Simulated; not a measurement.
# CaCd, r2SCAN: a self-consistent calculation at fixed positions

Program: an electronic-structure code (development build), plane waves with its own PAW datasets. The cell is a known structure type with other elements put in, at an estimated volume. It was generated, and needn't be a real material.

## Input

Lengths are in Å, energies in eV and positions fractional. Keys for the starting density, mixing and convergence are left out.

```yaml
crystal:
  lattice:
    - [3.825109, 0.0, 0.0]
    - [0.0, 3.825109, 0.0]
    - [0.0, 0.0, 3.825109]
  atoms:
    - { symbol: Ca, position: [0.5, 0.5, 0.5] }
    - { symbol: Cd, position: [0.0, 0.0, 0.0] }
kpoints:
  mp_grid: { grid: [5, 5, 5], shift: [0.5, 0.5, 0.5] }
magnetization:
  spin_polarized: false
scf:
  occupations: { method: fermi_dirac }
  lower_state_search: "off"
hamiltonian:
  pseudopotentials: { kind: paw }
  xc: r2scan
basis:
  ecutwfc: 500
```

## Result

- Free energy: -10090.5361 eV per cell, -5045.2680 eV per atom (its zero depends on the PAW datasets)
- Energy extrapolated to zero smearing: -10090.5008 eV per cell
- Valence electrons: 30
- k-points at the start of the run: 10
- Spin: not polarised

Electrons near each atom are the smooth valence density's integral over a sphere (radii in Å: Ca 1.40, Cd 1.40). The spheres may overlap, only waves up to 11 Å⁻¹ are summed, and the values aren't ionic charges.

| Atom | Electrons |
|---|---|
| Ca 1 | 8.38 |
| Cd 2 | 18.75 |

Long-wave Fourier components of the smooth valence density, as its integral over the cell times exp(-iG·r), in electrons:

| h k l | d, Å | Re | Im |
|---|---|---|---|
| 0 0 1 | 3.825 | 8.86 | 0.00 |
| 0 1 0 | 3.825 | 8.86 | 0.00 |
| 1 0 0 | 3.825 | 8.86 | 0.00 |
| 0 1 1 | 2.705 | 17.5 | 0.00 |
| 0 1 -1 | 2.705 | 17.5 | 0.00 |
| 1 0 1 | 2.705 | 17.5 | 0.00 |
| 1 0 -1 | 2.705 | 17.5 | 0.00 |
| 1 1 0 | 2.705 | 17.5 | 0.00 |
| 1 -1 0 | 2.705 | 17.5 | 0.00 |
| 1 1 1 | 2.208 | 6.13 | 0.00 |
| 1 1 -1 | 2.208 | 6.13 | 0.00 |
| 1 -1 1 | 2.208 | 6.13 | 0.00 |
| 1 -1 -1 | 2.208 | 6.13 | 0.00 |
| 0 0 2 | 1.913 | 12.1 | 0.00 |

This state isn't known to be the ground state.
